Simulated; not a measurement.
# P2Ni2Y, r2SCAN0: a self-consistent calculation at fixed positions

Program: an electronic-structure code (development build), plane waves with its own PAW datasets. The cell matches entry 1538586 of the Crystallography Open Database, at 0.978 times its volume per atom.

## Input

Lengths are in Å, energies in eV and positions fractional. Keys for the starting density, mixing and convergence are left out.

```yaml
crystal:
  lattice:
    - [0.0, 3.830908, 0.0]
    - [3.830908, 0.0, 0.0]
    - [1.915454, 1.915454, -4.632034]
  atoms:
    - { symbol: P, position: [0.375, 0.375, 0.25] }
    - { symbol: P, position: [0.625, 0.625, 0.75] }
    - { symbol: Ni, position: [0.75, 0.25, 0.5] }
    - { symbol: Ni, position: [0.25, 0.75, 0.5] }
    - { symbol: "Y", position: [0.0, 0.0, 0.0] }
kpoints:
  mp_grid: { grid: [3, 3, 3], shift: [0, 0, 0] }
magnetization:
  spin_polarized: false
scf:
  occupations: { method: fermi_dirac, width: 0.011 }
hamiltonian:
  pseudopotentials: { kind: paw }
  xc: r2scan0
basis:
  ecutwfc: 500
```

## Result

The hybrid ran on the mesh above. Its free energy and density were then corrected to a 5×5×4 mesh, by adding the change that an r2SCAN run showed between the two meshes.

- Free energy: -17067.2937 eV per cell, -3413.4587 eV per atom (its zero depends on the PAW datasets)
- Valence electrons: 57
- k-points at the start of the run: 6
- Spin: not polarised

Electrons near each atom are the smooth valence density's integral over a sphere (radii in Å: P 1.39, Ni 1.38, Y 1.40). The spheres may overlap, only waves up to 11 Å⁻¹ are summed, and the values aren't ionic charges.

| Atom | Electrons |
|---|---|
| P 1 | 5.15 |
| P 2 | 5.15 |
| Ni 3 | 18.45 |
| Ni 4 | 18.45 |
| Y 5 | 8.98 |

Long-wave Fourier components of the smooth valence density, as its integral over the cell times exp(-iG·r), in electrons:

| h k l | d, Å | Re | Im |
|---|---|---|---|
| 0 0 1 | 4.632 | -24.2 | 0.00 |
| 0 1 0 | 3.540 | 2.85 | 0.00 |
| 0 1 1 | 3.540 | 2.85 | 0.00 |
| 1 0 0 | 3.540 | 2.85 | 0.00 |
| 1 0 1 | 3.540 | 2.85 | 0.00 |
| 1 1 1 | 2.709 | -18.8 | 0.00 |
| 1 -1 0 | 2.709 | -18.8 | 0.00 |
| 0 1 2 | 2.404 | 5.18 | 0.00 |
| 0 1 -1 | 2.404 | 5.17 | 0.00 |
| 1 0 2 | 2.404 | 5.18 | 0.00 |
| 1 0 -1 | 2.404 | 5.17 | 0.00 |
| 1 1 0 | 2.338 | 27.5 | 0.00 |
| 1 1 2 | 2.338 | 27.5 | 0.00 |
| 1 -1 1 | 2.338 | 27.5 | 0.00 |

This state isn't known to be the ground state.
